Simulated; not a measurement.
# O2SeTm2, BLYP: a self-consistent calculation at fixed positions

Program: an electronic-structure code (development build), plane waves with its own PAW datasets. The cell is a known structure type with other elements put in, then strained and with its atoms displaced. It was generated, and needn't be a real material.

## Input

Lengths are in Å, energies in eV and positions fractional. Keys for the starting density, mixing and convergence are left out.

```yaml
crystal:
  lattice:
    - [3.747571, 0.052118, 0.020997]
    - [-1.82865, 3.190901, 0.041694]
    - [0.03706, 0.106374, 7.005647]
  atoms:
    - { symbol: O, position: [0.30292, 0.661406, 0.603539] }
    - { symbol: O, position: [0.663517, 0.321565, 0.375459] }
    - { symbol: Se, position: [0.031785, 0.998508, 0.98229] }
    - { symbol: Tm, position: [0.365189, 0.657844, 0.294688] }
    - { symbol: Tm, position: [0.688417, 0.342677, 0.716905] }
kpoints:
  mp_grid: { grid: [6, 6, 3], shift: [0.5, 0.0, 0.0] }
magnetization:
  spin_polarized: false
scf:
  occupations: { method: fermi_dirac }
  lower_state_search: "off"
hamiltonian:
  pseudopotentials: { kind: paw }
  xc: blyp
basis:
  ecutwfc: 420
```

## Result

- Free energy: -32495.5841 eV per cell, -6499.1168 eV per atom (its zero depends on the PAW datasets)
- Energy extrapolated to zero smearing: -32495.1931 eV per cell
- Valence electrons: 74
- k-points at the start of the run: 54
- Spin: not polarised

Electrons near each atom are the smooth valence density's integral over a sphere (radii in Å: O 0.95, Se 1.40, Tm 1.40). The spheres may overlap, only waves up to 11 Å⁻¹ are summed, and the values aren't ionic charges.

| Atom | Electrons |
|---|---|
| O 1 | 5.72 |
| O 2 | 5.73 |
| Se 3 | 15.17 |
| Tm 4 | 21.08 |
| Tm 5 | 20.98 |

Long-wave Fourier components of the smooth valence density, as the integral over the cell of the density times exp(-iG·r), in electrons:

| h k l | d, Å | Re | Im |
|---|---|---|---|
| 0 0 1 | 7.003 | -4.10 | 1.45 |
| 0 0 2 | 3.501 | -17.0 | 5.05 |
| 1 0 0 | 3.277 | -9.92 | 0.18 |
| 0 1 0 | 3.215 | -11.1 | -0.14 |
| 1 -1 0 | 3.199 | -8.02 | -0.42 |
| 1 0 1 | 2.997 | -2.28 | 4.95 |
| 0 1 1 | 2.957 | 38.3 | -0.03 |
| 1 0 -1 | 2.940 | 37.1 | -7.29 |
| 1 -1 -1 | 2.917 | -4.89 | -0.38 |
| 1 -1 1 | 2.902 | 39.6 | -7.23 |
| 0 1 -1 | 2.888 | -1.85 | -1.92 |
| 1 0 2 | 2.423 | 25.1 | -7.14 |
| 0 1 2 | 2.406 | 17.5 | 3.09 |
| 1 -1 -2 | 2.370 | 23.0 | -5.30 |

This state isn't known to be the ground state. Spin polarisation was switched off, and a magnetic state may lie much lower.
